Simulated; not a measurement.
# Se4La2Au2, r2SCAN: a self-consistent calculation at fixed positions

Program: an electronic-structure code (development build), plane waves with its own PAW datasets. The cell is a known structure type with other elements put in, then strained and with its atoms displaced. It was generated, and needn't be a real material.

## Input

Lengths are in Å, energies in eV and positions fractional. Keys for the starting density, mixing and convergence are left out.

```yaml
crystal:
  lattice:
    - [4.27766, -0.059988, 0.122341]
    - [-0.059988, 4.526408, -0.097283]
    - [0.262941, -0.209086, 9.468553]
  atoms:
    - { symbol: Se, position: [0.230673, 0.274093, 0.853797] }
    - { symbol: Se, position: [0.747936, 0.728704, 0.187278] }
    - { symbol: La, position: [0.722594, 0.760876, 0.765415] }
    - { symbol: La, position: [0.265441, 0.293452, 0.212915] }
    - { symbol: Se, position: [0.736211, 0.278803, 0.515411] }
    - { symbol: Se, position: [0.277348, 0.813867, 0.488727] }
    - { symbol: Au, position: [0.787183, 0.243544, 0.992329] }
    - { symbol: Au, position: [0.243882, 0.766047, 0.010553] }
kpoints:
  mp_grid: { grid: [4, 4, 2], shift: [0.0, 0.0, 0.0] }
magnetization:
  spin_polarized: false
scf:
  occupations: { method: fermi_dirac, width: 0.0108 }
  lower_state_search: "off"
hamiltonian:
  pseudopotentials: { kind: paw }
  xc: r2scan
basis:
  ecutwfc: 500
```

## Result

- Free energy: -60774.7358 eV per cell, -7596.8420 eV per atom (its zero depends on the PAW datasets)
- Energy extrapolated to zero smearing: -60774.7346 eV per cell
- Valence electrons: 124
- k-points at the start of the run: 20
- Spin: not polarised

Electrons near each atom are the smooth valence density's integral over a sphere (radii in Å: Se 1.40, La 1.40, Au 1.40). The spheres may overlap, only waves up to 11 Å⁻¹ are summed, and the values aren't ionic charges.

| Atom | Electrons |
|---|---|
| Se 1 | 15.44 |
| Se 2 | 15.17 |
| La 3 | 8.17 |
| La 4 | 8.27 |
| Se 5 | 14.83 |
| Se 6 | 14.81 |
| Au 7 | 18.24 |
| Au 8 | 18.13 |

Long-wave Fourier components of the smooth valence density, as its integral over the cell times exp(-iG·r), in electrons:

| h k l | d, Å | Re | Im |
|---|---|---|---|
| 0 0 1 | 9.451 | 23.7 | -1.72 |
| 0 0 2 | 4.725 | 31.4 | 0.31 |
| 0 1 0 | 4.522 | -0.22 | -0.60 |
| 1 0 0 | 4.272 | 0.32 | -0.23 |
| 0 1 -1 | 4.148 | -16.6 | -4.32 |
| 0 1 1 | 4.013 | 11.2 | -1.40 |
| 1 0 1 | 3.976 | 14.2 | -2.96 |
| 1 0 -1 | 3.814 | 0.68 | -5.03 |
| 0 1 -2 | 3.339 | -8.71 | -7.35 |
| 1 0 2 | 3.260 | 18.4 | -4.07 |
| 0 1 2 | 3.200 | 21.5 | -5.18 |
| 0 0 3 | 3.150 | -22.5 | 7.89 |
| 1 -1 0 | 3.145 | -15.2 | -0.43 |
| 1 0 -2 | 3.085 | -15.4 | -7.05 |

This state isn't known to be the ground state.
